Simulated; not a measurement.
# PdNiO4, r2SCAN: a self-consistent calculation at fixed positions

Program: an electronic-structure code (development build), plane waves with its own PAW datasets. The cell is a crystal's, with a point defect. It was generated, and needn't be a real material.

## Input

Lengths are in Å, energies in eV and positions fractional. Keys for the starting density, mixing and convergence are left out.

```yaml
crystal:
  lattice:
    - [-2.60636, 0.005286, 2.624936]
    - [2.588052, 0.005557, 2.606627]
    - [0.000271, 5.220952, 0.010844]
  atoms:
    - { symbol: Pd, position: [0.00454, 0.978592, 0.003813] }
    - { symbol: Ni, position: [0.508341, 0.500371, 0.501206] }
    - { symbol: O, position: [0.990069, 0.482158, 0.247741] }
    - { symbol: O, position: [0.488727, 0.976807, 0.742205] }
    - { symbol: O, position: [0.006421, 0.504875, 0.740114] }
    - { symbol: O, position: [0.517312, 0.001226, 0.267606] }
kpoints:
  mp_grid: { grid: [5, 5, 4], shift: [0.5, 0.0, 0.5] }
magnetization:
  spin_polarized: false
scf:
  occupations: { method: fermi_dirac }
  lower_state_search: "off"
hamiltonian:
  pseudopotentials: { kind: paw }
  xc: r2scan
basis:
  ecutwfc: 500
```

## Result

- Free energy: -15094.0029 eV per cell, -2515.6671 eV per atom (its zero depends on the PAW datasets)
- Energy extrapolated to zero smearing: -15093.9119 eV per cell
- Valence electrons: 60
- k-points at the start of the run: 50
- Spin: not polarised

Electrons near each atom are the smooth valence density's integral over a sphere (radii in Å: Pd 1.40, Ni 1.38, O 0.95). The spheres may overlap, only waves up to 11 Å⁻¹ are summed, and the values aren't ionic charges.

| Atom | Electrons |
|---|---|
| Pd 1 | 16.88 |
| Ni 2 | 17.10 |
| O 3 | 5.40 |
| O 4 | 5.40 |
| O 5 | 5.40 |
| O 6 | 5.40 |

Long-wave Fourier components of the smooth valence density, as its integral over the cell times exp(-iG·r), in electrons:

| h k l | d, Å | Re | Im |
|---|---|---|---|
| 0 0 1 | 5.221 | -1.98 | -0.22 |
| 1 0 0 | 3.699 | -1.44 | 0.68 |
| 0 1 0 | 3.673 | -1.64 | 2.06 |
| 1 0 1 | 3.022 | 26.6 | -1.46 |
| 1 0 -1 | 3.014 | 24.1 | -0.64 |
| 0 1 1 | 3.008 | 23.1 | 1.04 |
| 0 1 -1 | 3.000 | 25.5 | 1.86 |
| 1 1 0 | 2.616 | 7.06 | -0.41 |
| 0 0 2 | 2.611 | 7.08 | -0.80 |
| 1 -1 0 | 2.597 | 6.82 | -1.35 |
| 1 1 1 | 2.342 | -1.62 | 1.44 |
| 1 1 -1 | 2.335 | -2.29 | 1.68 |
| 1 -1 -1 | 2.325 | -2.23 | -0.78 |
| 1 -1 1 | 2.325 | -1.86 | -1.07 |

This state isn't known to be the ground state.
